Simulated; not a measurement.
# TlS, PBE: a self-consistent calculation at fixed positions

Program: an electronic-structure code (development build), plane waves with its own PAW datasets. The cell is a known structure type with other elements put in, at an estimated volume. It was generated, and needn't be a real material.

## Input

Lengths are in Å, energies in eV and positions fractional. Keys for the starting density, mixing and convergence are left out.

```yaml
crystal:
  lattice:
    - [0.0, 2.998371, 2.998371]
    - [2.998371, 0.0, 2.998371]
    - [2.998371, 2.998371, 0.0]
  atoms:
    - { symbol: Tl, position: [0.0, 0.0, 0.0] }
    - { symbol: S, position: [0.25, 0.25, 0.25] }
kpoints:
  mp_grid: { grid: [5, 5, 5], shift: [0.0, 0.0, 0.0] }
magnetization:
  spin_polarized: false
scf:
  occupations: { method: fermi_dirac, width: 0.029 }
  lower_state_search: "off"
hamiltonian:
  pseudopotentials: { kind: paw }
  xc: pbe
basis:
  ecutwfc: 420
```

## Result

- Free energy: -12345.9550 eV per cell, -6172.9775 eV per atom (its zero depends on the PAW datasets)
- Energy extrapolated to zero smearing: -12345.9480 eV per cell
- Valence electrons: 19
- k-points at the start of the run: 10
- Spin: not polarised

Electrons near each atom are the smooth valence density's integral over a sphere (radii in Å: Tl 1.40, S 1.32). The spheres may overlap, only waves up to 11 Å⁻¹ are summed, and the values aren't ionic charges.

| Atom | Electrons |
|---|---|
| Tl 1 | 11.37 |
| S 2 | 5.35 |

Long-wave Fourier components of the smooth valence density, as its integral over the cell times exp(-iG·r), in electrons:

| h k l | d, Å | Re | Im |
|---|---|---|---|
| 0 0 1 | 3.462 | 7.92 | -3.28 |
| 0 1 0 | 3.462 | 7.92 | -3.28 |
| 1 0 0 | 3.462 | 7.92 | -3.28 |
| 1 1 1 | 3.462 | 7.92 | 3.28 |
| 0 1 1 | 2.998 | 4.30 | 0.00 |
| 1 0 1 | 2.998 | 4.30 | 0.00 |
| 1 1 0 | 2.998 | 4.30 | 0.00 |
| 0 1 -1 | 2.120 | 5.30 | 0.00 |
| 1 0 -1 | 2.120 | 5.30 | 0.00 |
| 1 1 2 | 2.120 | 5.30 | 0.00 |
| 1 2 1 | 2.120 | 5.30 | 0.00 |
| 1 -1 0 | 2.120 | 5.30 | 0.00 |
| 2 1 1 | 2.120 | 5.30 | 0.00 |
| 1 1 -1 | 1.808 | 3.08 | -0.44 |

This state isn't known to be the ground state.
